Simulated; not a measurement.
# Li2S2, PBE: a self-consistent calculation at fixed positions

Program: an electronic-structure code (development build), plane waves with its own PAW datasets. The cell is a known structure type with other elements put in, then strained and with its atoms displaced. It was generated, and needn't be a real material.

## Input

Lengths are in Å, energies in eV and positions fractional. Keys for the starting density, mixing and convergence are left out.

```yaml
crystal:
  lattice:
    - [1.789833, 3.007728, -0.076137]
    - [-1.770896, 2.996794, -0.051305]
    - [-0.044423, -0.131628, 6.14708]
  atoms:
    - { symbol: Li, position: [0.998686, 0.992495, 0.98903] }
    - { symbol: S, position: [0.304228, 0.381791, 0.205907] }
    - { symbol: S, position: [0.648453, 0.592976, 0.753837] }
    - { symbol: Li, position: [0.998173, 0.017008, 0.491983] }
kpoints:
  mp_grid: { grid: [6, 6, 3], shift: [0.5, 0.0, 0.0] }
magnetization:
  spin_polarized: false
scf:
  occupations: { method: cold, width: 0.2061 }
  lower_state_search: "off"
hamiltonian:
  pseudopotentials: { kind: paw }
  xc: pbe
basis:
  ecutwfc: 420
```

## Result

- Free energy: -2215.4341 eV per cell, -553.8585 eV per atom (its zero depends on the PAW datasets)
- Energy extrapolated to zero smearing: -2215.4317 eV per cell
- Valence electrons: 18
- k-points at the start of the run: 54
- Spin: not polarised

Electrons near each atom are the smooth valence density's integral over a sphere (radii in Å: Li 1.40, S 1.32). The spheres may overlap, only waves up to 11 Å⁻¹ are summed, and the values aren't ionic charges.

| Atom | Electrons |
|---|---|
| Li 1 | 3.14 |
| S 2 | 5.09 |
| S 3 | 5.10 |
| Li 4 | 2.74 |

Long-wave Fourier components of the smooth valence density, as its integral over the cell times exp(-iG·r), in electrons:

| h k l | d, Å | Re | Im |
|---|---|---|---|
| 0 0 1 | 6.143 | 1.50 | 0.24 |
| 0 0 2 | 3.071 | -1.25 | -0.86 |
| 1 0 0 | 3.070 | 1.24 | -0.35 |
| 0 1 0 | 3.054 | -0.48 | -0.45 |
| 1 1 0 | 3.000 | 2.84 | -0.31 |
| 1 0 -1 | 2.784 | 3.63 | 0.03 |
| 0 1 -1 | 2.745 | 2.13 | 0.14 |
| 1 1 -1 | 2.742 | -4.33 | -0.22 |
| 0 1 1 | 2.724 | -2.95 | -0.31 |
| 1 0 1 | 2.709 | -3.83 | -1.07 |
| 1 1 1 | 2.652 | 3.60 | 1.64 |
| 1 0 -2 | 2.209 | 4.76 | -0.50 |
| 1 1 -2 | 2.193 | 2.81 | -0.40 |
| 0 1 -2 | 2.176 | 5.05 | -0.81 |

This state isn't known to be the ground state.
